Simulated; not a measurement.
# Li2S2O6F2, PBE: a self-consistent calculation at fixed positions

Program: an electronic-structure code (development build), plane waves with its own PAW datasets. The cell is strained, with displaced atoms. It was generated, and needn't be a real material.

## Input

Lengths are in Å, energies in eV and positions fractional. Keys for the starting density, mixing and convergence are left out.

```yaml
crystal:
  lattice:
    - [4.255657, 3.798314, -0.00042]
    - [4.255363, -3.797985, 0.000438]
    - [-1.1e-05, 0.000561, -4.961794]
  atoms:
    - { symbol: Li, position: [0.204999, 0.796589, 0.003008] }
    - { symbol: Li, position: [0.808643, 0.175551, 0.989448] }
    - { symbol: S, position: [0.295515, 0.296798, 0.732972] }
    - { symbol: S, position: [0.702953, 0.702707, 0.264428] }
    - { symbol: O, position: [0.544923, 0.211463, 0.786828] }
    - { symbol: O, position: [0.793908, 0.46427, 0.221101] }
    - { symbol: O, position: [0.470575, 0.786331, 0.213953] }
    - { symbol: O, position: [0.194639, 0.541523, 0.787407] }
    - { symbol: F, position: [0.280087, 0.282497, 0.420337] }
    - { symbol: F, position: [0.725285, 0.714203, 0.588679] }
    - { symbol: O, position: [0.139366, 0.12707, 0.831669] }
    - { symbol: O, position: [0.8779, 0.875864, 0.168546] }
kpoints:
  mp_grid: { grid: [3, 3, 4], shift: [0.0, 0.0, 0.5] }
magnetization:
  spin_polarized: false
scf:
  occupations: { method: fermi_dirac }
  lower_state_search: "off"
hamiltonian:
  pseudopotentials: { kind: paw }
  xc: pbe
basis:
  ecutwfc: 420
```

## Result

- Free energy: -7235.3803 eV per cell, -602.9484 eV per atom (its zero depends on the PAW datasets)
- Energy extrapolated to zero smearing: -7235.3803 eV per cell
- Valence electrons: 68
- k-points at the start of the run: 18
- Spin: not polarised

Electrons near each atom are the smooth valence density's integral over a sphere (radii in Å: Li 1.40, S 1.32, O 0.95, F 0.96). The spheres may overlap, only waves up to 11 Å⁻¹ are summed, and the values aren't ionic charges.

| Atom | Electrons |
|---|---|
| Li 1 | 3.73 |
| Li 2 | 3.65 |
| S 3 | 9.88 |
| S 4 | 10.06 |
| O 5 | 5.93 |
| O 6 | 6.00 |
| O 7 | 6.07 |
| O 8 | 5.93 |
| F 9 | 6.82 |
| F 10 | 6.78 |
| O 11 | 5.95 |
| O 12 | 5.84 |

Long-wave Fourier components of the smooth valence density, as its integral over the cell times exp(-iG·r), in electrons:

| h k l | d, Å | Re | Im |
|---|---|---|---|
| 1 0 0 | 5.668 | -2.95 | 0.26 |
| 0 1 0 | 5.667 | -3.87 | 0.29 |
| 0 0 1 | 4.962 | 2.93 | 0.37 |
| 1 1 0 | 4.255 | -14.0 | 0.28 |
| 1 -1 0 | 3.798 | 15.1 | -0.41 |
| 1 0 1 | 3.734 | 18.2 | -0.02 |
| 0 1 -1 | 3.733 | -7.64 | 0.37 |
| 1 0 -1 | 3.733 | -8.25 | -0.37 |
| 0 1 1 | 3.733 | 19.2 | 0.42 |
| 1 1 -1 | 3.230 | 23.5 | 0.83 |
| 1 1 1 | 3.230 | 2.01 | -0.17 |
| 1 -1 1 | 3.016 | -9.34 | -0.03 |
| 1 -1 -1 | 3.016 | -10.7 | 1.23 |
| 2 0 0 | 2.834 | -15.9 | -0.67 |

This state isn't known to be the ground state.
